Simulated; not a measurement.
# Fe2YbSi2, r2SCAN: a self-consistent calculation at fixed positions

Program: an electronic-structure code (development build), plane waves with its own PAW datasets. The cell is a known structure type with other elements put in, at an estimated volume. It was generated, and needn't be a real material.

## Input

Lengths are in Å, energies in eV and positions fractional. Keys for the starting density, mixing and convergence are left out.

```yaml
crystal:
  lattice:
    - [0.0, 3.95002628, 0.0]
    - [3.95002628, 0.0, 0.0]
    - [1.97501314, 1.97501314, -4.758381]
  atoms:
    - { symbol: Fe, position: [0.75, 0.25, 0.5] }
    - { symbol: Fe, position: [0.25, 0.75, 0.5] }
    - { symbol: Yb, position: [0.0, 0.0, 0.0] }
    - { symbol: Si, position: [0.375, 0.375, 0.25] }
    - { symbol: Si, position: [0.625, 0.625, 0.75] }
kpoints:
  mp_grid: { grid: [5, 5, 4], shift: [0.5, 0.5, 0.0] }
magnetization:
  spin_polarized: false
scf:
  occupations: { method: fermi_dirac, width: 0.0467 }
  lower_state_search: standard
hamiltonian:
  pseudopotentials: { kind: paw }
  xc: r2scan
basis:
  ecutwfc: 500
```

## Result

- Free energy: -24057.4919 eV per cell, -4811.4984 eV per atom (its zero depends on the PAW datasets)
- Energy extrapolated to zero smearing: -24057.4617 eV per cell
- Valence electrons: 64
- k-points at the start of the run: 33
- Spin: not polarised

Electrons near each atom are the smooth valence density's integral over a sphere (radii in Å: Fe 1.40, Yb 1.40, Si 1.40). The spheres may overlap, only waves up to 11 Å⁻¹ are summed, and the values aren't ionic charges.

| Atom | Electrons |
|---|---|
| Fe 1 | 16.14 |
| Fe 2 | 16.14 |
| Yb 3 | 22.09 |
| Si 4 | 3.92 |
| Si 5 | 3.92 |

Long-wave Fourier components of the smooth valence density, as its integral over the cell times exp(-iG·r), in electrons:

| h k l | d, Å | Re | Im |
|---|---|---|---|
| 0 0 1 | 4.758 | -7.72 | 0.00 |
| 0 1 0 | 3.648 | 15.8 | 0.00 |
| 0 1 1 | 3.648 | 15.8 | 0.00 |
| 1 0 0 | 3.648 | 15.8 | 0.00 |
| 1 0 1 | 3.648 | 15.8 | 0.00 |
| 1 1 1 | 2.793 | -4.53 | 0.00 |
| 1 -1 0 | 2.793 | -4.53 | 0.00 |
| 0 1 2 | 2.473 | 15.2 | 0.00 |
| 0 1 -1 | 2.473 | 15.2 | 0.00 |
| 1 0 2 | 2.473 | 15.2 | 0.00 |
| 1 0 -1 | 2.473 | 15.2 | 0.00 |
| 1 1 0 | 2.409 | 33.8 | 0.00 |
| 1 1 2 | 2.409 | 33.8 | 0.00 |
| 1 -1 1 | 2.409 | 33.8 | 0.00 |

This state isn't known to be the ground state.
